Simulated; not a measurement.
# TiRb2Br6, a composed functional: a self-consistent calculation at fixed positions

Program: an electronic-structure code (development build), plane waves with its own PAW datasets. The cell is a known structure type with other elements put in, at an estimated volume. It was generated, and needn't be a real material.

## Input

Lengths are in Å, energies in eV and positions fractional. Keys for the starting density, mixing and convergence are left out.

```yaml
crystal:
  lattice:
    - [0.0, 5.216629, 5.216629]
    - [5.216629, 0.0, 5.216629]
    - [5.216629, 5.216629, 0.0]
  atoms:
    - { symbol: Ti, position: [0.0, 0.0, 0.0] }
    - { symbol: Rb, position: [0.25, 0.25, 0.25] }
    - { symbol: Rb, position: [0.75, 0.75, 0.75] }
    - { symbol: Br, position: [0.77, 0.23, 0.23] }
    - { symbol: Br, position: [0.23, 0.77, 0.23] }
    - { symbol: Br, position: [0.23, 0.77, 0.77] }
    - { symbol: Br, position: [0.77, 0.23, 0.77] }
    - { symbol: Br, position: [0.23, 0.23, 0.77] }
    - { symbol: Br, position: [0.77, 0.77, 0.23] }
kpoints:
  mp_grid: { grid: [3, 3, 3], shift: [0.0, 0.0, 0.0] }
magnetization:
  spin_polarized: false
scf:
  occupations: { method: tetrahedron }
  lower_state_search: "off"
hamiltonian:
  pseudopotentials: { kind: paw }
  xc: { exchange: rpw86, correlation: vwn5 }
basis:
  ecutwfc: 420
```

## Result

- Free energy: -26397.3531 eV per cell, -2933.0392 eV per atom (its zero depends on the PAW datasets)
- Valence electrons: 72
- k-points at the start of the run: 4
- Spin: not polarised

Electrons near each atom are the smooth valence density's integral over a sphere (radii in Å: Ti 1.40, Rb 1.40, Br 1.40). The spheres may overlap, only waves up to 11 Å⁻¹ are summed, and the values aren't ionic charges.

| Atom | Electrons |
|---|---|
| Ti 1 | 11.28 |
| Rb 2 | 7.44 |
| Rb 3 | 7.44 |
| Br 4 | 6.18 |
| Br 5 | 6.18 |
| Br 6 | 6.18 |
| Br 7 | 6.18 |
| Br 8 | 6.18 |
| Br 9 | 6.18 |

Long-wave Fourier components of the smooth valence density, as its integral over the cell times exp(-iG·r), in electrons:

| h k l | d, Å | Re | Im |
|---|---|---|---|
| 0 0 1 | 6.024 | 14.4 | 0.00 |
| 0 1 0 | 6.024 | 14.4 | 0.00 |
| 1 0 0 | 6.024 | 14.4 | 0.00 |
| 1 1 1 | 6.024 | 14.4 | 0.00 |
| 0 1 1 | 5.217 | 7.44 | 0.00 |
| 1 0 1 | 5.217 | 7.44 | 0.00 |
| 1 1 0 | 5.217 | 7.44 | 0.00 |
| 0 1 -1 | 3.689 | 11.2 | 0.00 |
| 1 0 -1 | 3.689 | 11.2 | 0.00 |
| 1 1 2 | 3.689 | 11.2 | 0.00 |
| 1 -1 0 | 3.689 | 11.2 | 0.00 |
| 1 2 1 | 3.689 | 11.2 | 0.00 |
| 2 1 1 | 3.689 | 11.2 | 0.00 |
| 0 1 2 | 3.146 | 6.72 | 0.00 |

This state isn't known to be the ground state.
